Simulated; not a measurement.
# B2Cl2Ho, PBE: a self-consistent calculation at fixed positions

Program: an electronic-structure code (development build), plane waves with its own PAW datasets. The cell is a known structure type with other elements put in, then strained and with its atoms displaced. It was generated, and needn't be a real material.

## Input

Lengths are in Å, energies in eV and positions fractional. Keys for the starting density, mixing and convergence are left out.

```yaml
crystal:
  lattice:
    - [0.025304, 3.882688, 0.014764]
    - [3.859721, 0.025304, -0.041684]
    - [1.998208, 1.934269, -5.172579]
  atoms:
    - { symbol: B, position: [0.343323, 0.26505, 0.339901] }
    - { symbol: B, position: [0.56261, 0.702118, 0.756271] }
    - { symbol: Cl, position: [0.740909, 0.257685, 0.520722] }
    - { symbol: Cl, position: [0.21806, 0.750661, 0.506085] }
    - { symbol: Ho, position: [0.964499, 0.990808, 0.028672] }
kpoints:
  mp_grid: { grid: [5, 5, 4], shift: [0.5, 0.5, 0.5] }
magnetization:
  spin_polarized: false
scf:
  occupations: { method: fermi_dirac }
  lower_state_search: "off"
hamiltonian:
  pseudopotentials: { kind: paw }
  xc: pbe
basis:
  ecutwfc: 420
```

## Result

- Free energy: -13782.2314 eV per cell, -2756.4463 eV per atom (its zero depends on the PAW datasets)
- Energy extrapolated to zero smearing: -13781.8833 eV per cell
- Valence electrons: 41
- k-points at the start of the run: 50
- Spin: not polarised

Electrons near each atom are the smooth valence density's integral over a sphere (radii in Å: B 1.15, Cl 1.28, Ho 1.40). The spheres may overlap, only waves up to 11 Å⁻¹ are summed, and the values aren't ionic charges.

| Atom | Electrons |
|---|---|
| B 1 | 2.73 |
| B 2 | 2.43 |
| Cl 3 | 6.46 |
| Cl 4 | 6.52 |
| Ho 5 | 18.90 |

Long-wave Fourier components of the smooth valence density, as its integral over the cell times exp(-iG·r), in electrons:

| h k l | d, Å | Re | Im |
|---|---|---|---|
| 0 0 1 | 5.158 | 5.43 | -1.91 |
| 1 0 0 | 3.643 | 12.8 | 2.65 |
| 0 1 1 | 3.640 | 12.6 | -1.29 |
| 1 0 1 | 3.624 | 12.7 | 0.62 |
| 0 1 0 | 3.589 | 14.1 | 0.83 |
| 1 1 1 | 2.755 | 9.04 | 1.40 |
| 1 -1 0 | 2.719 | 8.35 | 1.45 |
| 0 1 2 | 2.595 | 12.0 | -4.05 |
| 1 0 -1 | 2.584 | 12.3 | 5.53 |
| 0 0 2 | 2.579 | 15.4 | -4.21 |
| 1 0 2 | 2.564 | 14.7 | -2.24 |
| 0 1 -1 | 2.540 | 13.3 | 3.55 |
| 1 1 2 | 2.440 | 16.4 | -1.29 |
| 1 -1 -1 | 2.426 | 16.1 | 5.45 |

This state isn't known to be the ground state.
